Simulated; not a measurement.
# Pb2I2F2, r2SCAN: a self-consistent calculation at fixed positions

Program: an electronic-structure code (development build), plane waves with its own PAW datasets. The cell matches entry 2200401 of the Crystallography Open Database, at 1.041 times its volume per atom.

## Input

Lengths are in Å, energies in eV and positions fractional. Keys for the starting density, mixing and convergence are left out.

```yaml
crystal:
  lattice:
    - [4.294289, 0.0, 0.0]
    - [0.0, 4.294289, 0.0]
    - [0.0, 0.0, 8.918145]
  atoms:
    - { symbol: Pb, position: [0.25, 0.25, 0.16392] }
    - { symbol: Pb, position: [0.75, 0.75, 0.83608] }
    - { symbol: I, position: [0.25, 0.25, 0.66297] }
    - { symbol: I, position: [0.75, 0.75, 0.33703] }
    - { symbol: F, position: [0.75, 0.25, 0.0] }
    - { symbol: F, position: [0.25, 0.75, 0.0] }
kpoints:
  mp_grid: { grid: [4, 4, 2], shift: [0.0, 0.0, 0.0] }
magnetization:
  spin_polarized: false
scf:
  occupations: { method: fermi_dirac }
  lower_state_search: "off"
hamiltonian:
  pseudopotentials: { kind: paw }
  xc: r2scan
total_charge: 2
basis:
  ecutwfc: 500
```

## Result

- Free energy: -40532.4856 eV per cell, -6755.4143 eV per atom (its zero depends on the PAW datasets)
- Energy extrapolated to zero smearing: -40532.3530 eV per cell
- Valence electrons: 74
- k-points at the start of the run: 12
- Spin: not polarised

Electrons near each atom are the smooth valence density's integral over a sphere (radii in Å: Pb 1.40, I 1.40, F 0.96). The spheres may overlap, only waves up to 11 Å⁻¹ are summed, and the values aren't ionic charges.

| Atom | Electrons |
|---|---|
| Pb 1 | 11.56 |
| Pb 2 | 11.56 |
| I 3 | 14.76 |
| I 4 | 14.76 |
| F 5 | 6.63 |
| F 6 | 6.63 |

Long-wave Fourier components of the smooth valence density, as its integral over the cell times exp(-iG·r), in electrons:

| h k l | d, Å | Re | Im |
|---|---|---|---|
| 0 0 1 | 8.918 | 10.3 | 0.00 |
| 0 0 2 | 4.459 | -8.67 | 0.00 |
| 0 1 1 | 3.869 | 4.91 | 0.00 |
| 0 1 -1 | 3.869 | -4.91 | 0.00 |
| 1 0 1 | 3.869 | 4.91 | 0.00 |
| 1 0 -1 | 3.869 | -4.91 | 0.00 |
| 0 1 2 | 3.093 | -31.7 | 0.00 |
| 0 1 -2 | 3.093 | 31.7 | 0.00 |
| 1 0 2 | 3.093 | -31.7 | 0.00 |
| 1 0 -2 | 3.093 | 31.7 | 0.00 |
| 1 1 0 | 3.037 | -24.1 | 0.00 |
| 1 -1 0 | 3.037 | 24.1 | 0.00 |
| 0 0 3 | 2.973 | 16.0 | 0.00 |
| 1 1 1 | 2.874 | 13.5 | 0.00 |

This state isn't known to be the ground state.
